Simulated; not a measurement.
# Ho2In2Ag4, PBE: a self-consistent calculation at fixed positions

Program: an electronic-structure code (development build), plane waves with its own PAW datasets. The cell is strained, with displaced atoms. It was generated, and needn't be a real material.

## Input

Lengths are in Å, energies in eV and positions fractional. Keys for the starting density, mixing and convergence are left out.

```yaml
crystal:
  lattice:
    - [-7.067897, 3.593936, 3.584776]
    - [3.471173, 0.009073, 3.450151]
    - [3.430588, 3.337557, 0.049658]
  atoms:
    - { symbol: Ho, position: [0.994142, 0.021067, 0.020985] }
    - { symbol: Ho, position: [0.504688, 0.503241, 0.527435] }
    - { symbol: In, position: [0.257964, 0.747134, 0.7243] }
    - { symbol: In, position: [0.747047, 0.241258, 0.235233] }
    - { symbol: Ag, position: [0.106959, 0.354169, 0.367906] }
    - { symbol: Ag, position: [0.633007, 0.909867, 0.860532] }
    - { symbol: Ag, position: [0.382128, 0.155545, 0.10074] }
    - { symbol: Ag, position: [0.886309, 0.636632, 0.607493] }
kpoints:
  mp_grid: { grid: [3, 4, 5], shift: [0.0, 0.0, 0.5] }
magnetization:
  spin_polarized: false
scf:
  occupations: { method: fermi_dirac }
  lower_state_search: "off"
hamiltonian:
  pseudopotentials: { kind: paw }
  xc: pbe
basis:
  ecutwfc: 420
```

## Result

- Free energy: -64193.6513 eV per cell, -8024.2064 eV per atom (its zero depends on the PAW datasets)
- Energy extrapolated to zero smearing: -64192.9217 eV per cell
- Valence electrons: 144
- k-points at the start of the run: 31
- Spin: not polarised

Electrons near each atom are the smooth valence density's integral over a sphere (radii in Å: Ho 1.40, In 1.40, Ag 1.40). The spheres may overlap, only waves up to 11 Å⁻¹ are summed, and the values aren't ionic charges.

| Atom | Electrons |
|---|---|
| Ho 1 | 19.08 |
| Ho 2 | 19.03 |
| In 3 | 11.49 |
| In 4 | 11.54 |
| Ag 5 | 18.15 |
| Ag 6 | 18.17 |
| Ag 7 | 18.17 |
| Ag 8 | 18.17 |

Long-wave Fourier components of the smooth valence density, as its integral over the cell times exp(-iG·r), in electrons:

| h k l | d, Å | Re | Im |
|---|---|---|---|
| 1 0 0 | 8.214 | 1.49 | 3.09 |
| 1 -1 -1 | 4.159 | 0.08 | 4.55 |
| 0 1 0 | 4.132 | 2.36 | -6.80 |
| 2 0 0 | 4.107 | 18.8 | 1.08 |
| 0 0 1 | 4.035 | -0.67 | 1.53 |
| 0 1 1 | 3.978 | 11.9 | -10.6 |
| 1 -1 0 | 3.963 | 13.0 | 3.45 |
| 1 0 -1 | 3.900 | 8.52 | 7.89 |
| 2 -1 -1 | 3.490 | -9.95 | 5.75 |
| 1 1 0 | 3.469 | -7.47 | 3.79 |
| 1 0 1 | 3.396 | -8.96 | -7.23 |
| 1 1 1 | 3.191 | -3.79 | 4.50 |
| 2 -1 0 | 3.188 | -0.82 | 1.57 |
| 2 0 -1 | 3.167 | -2.14 | 4.43 |

This state isn't known to be the ground state.
